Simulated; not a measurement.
# Cu4S8Tm4, revPBE: a self-consistent calculation at fixed positions

Program: an electronic-structure code (development build), plane waves with its own PAW datasets. The cell is disordered. It was generated, and needn't be a real material.

## Input

Lengths are in Å, energies in eV and positions fractional. Keys for the starting density, mixing and convergence are left out.

```yaml
crystal:
  lattice:
    - [6.864744, 1.5782, -1.708354]
    - [0.999299, 6.395465, 0.275805]
    - [-0.860549, 0.818484, 8.656848]
  atoms:
    - { symbol: Cu, position: [0.855554, 0.782235, 0.126882] }
    - { symbol: Cu, position: [0.295666, 0.702415, 0.720316] }
    - { symbol: Cu, position: [0.468773, 0.957768, 0.1182] }
    - { symbol: Cu, position: [0.27091, 0.31412, 0.634121] }
    - { symbol: S, position: [0.865726, 0.078313, 0.32277] }
    - { symbol: S, position: [0.169229, 0.315899, 0.098247] }
    - { symbol: S, position: [0.626792, 0.013294, 0.835031] }
    - { symbol: S, position: [0.99232, 0.7129, 0.477122] }
    - { symbol: S, position: [0.861408, 0.244376, 0.073366] }
    - { symbol: S, position: [0.147233, 0.670615, 0.004938] }
    - { symbol: S, position: [0.894102, 0.617749, 0.775823] }
    - { symbol: S, position: [0.116115, 0.254633, 0.346731] }
    - { symbol: Tm, position: [0.265354, 0.778975, 0.328089] }
    - { symbol: Tm, position: [0.760775, 0.460336, 0.447674] }
    - { symbol: Tm, position: [0.040059, 0.116545, 0.826236] }
    - { symbol: Tm, position: [0.597584, 0.023649, 0.496337] }
kpoints:
  mp_grid: { grid: [3, 3, 3], shift: [0.5, 0.0, 0.0] }
magnetization:
  spin_polarized: false
scf:
  occupations: { method: fermi_dirac }
  lower_state_search: "off"
hamiltonian:
  pseudopotentials: { kind: paw }
  xc: revpbe
basis:
  ecutwfc: 420
```

## Result

- Free energy: -85430.8051 eV per cell, -5339.4253 eV per atom (its zero depends on the PAW datasets)
- Energy extrapolated to zero smearing: -85430.0266 eV per cell
- Valence electrons: 216
- k-points at the start of the run: 14
- Spin: not polarised

Electrons near each atom are the smooth valence density's integral over a sphere (radii in Å: Cu 1.40, S 1.32, Tm 1.40). The spheres may overlap, only waves up to 11 Å⁻¹ are summed, and the values aren't ionic charges.

| Atom | Electrons |
|---|---|
| Cu 1 | 18.26 |
| Cu 2 | 18.06 |
| Cu 3 | 18.23 |
| Cu 4 | 18.29 |
| S 5 | 5.46 |
| S 6 | 5.36 |
| S 7 | 5.16 |
| S 8 | 5.40 |
| S 9 | 5.25 |
| S 10 | 5.32 |
| S 11 | 5.20 |
| S 12 | 5.37 |
| Tm 13 | 20.89 |
| Tm 14 | 20.92 |
| Tm 15 | 20.84 |
| Tm 16 | 20.84 |

Long-wave Fourier components of the smooth valence density, as the integral over the cell of the density times exp(-iG·r), in electrons:

| h k l | d, Å | Re | Im |
|---|---|---|---|
| 0 0 1 | 8.043 | -23.9 | -6.75 |
| 1 0 0 | 6.293 | 9.62 | -14.4 |
| 1 0 -1 | 6.213 | -3.37 | -11.5 |
| 0 1 0 | 5.867 | 27.7 | 16.4 |
| 1 1 0 | 5.582 | -12.0 | -5.88 |
| 0 1 1 | 5.446 | 47.6 | 0.91 |
| 1 1 -1 | 4.793 | -0.99 | -11.9 |
| 1 1 1 | 4.404 | -8.56 | 6.93 |
| 0 1 -1 | 4.252 | -4.88 | 20.5 |
| 1 0 1 | 4.244 | 42.4 | 5.52 |
| 1 0 -2 | 4.171 | -7.08 | 23.4 |
| 0 0 2 | 4.022 | -2.11 | -7.13 |
| 1 -1 -1 | 3.881 | 41.6 | -16.4 |
| 0 1 2 | 3.799 | 3.27 | -19.3 |

This state isn't known to be the ground state. Spin polarisation was switched off, and a magnetic state may lie much lower.
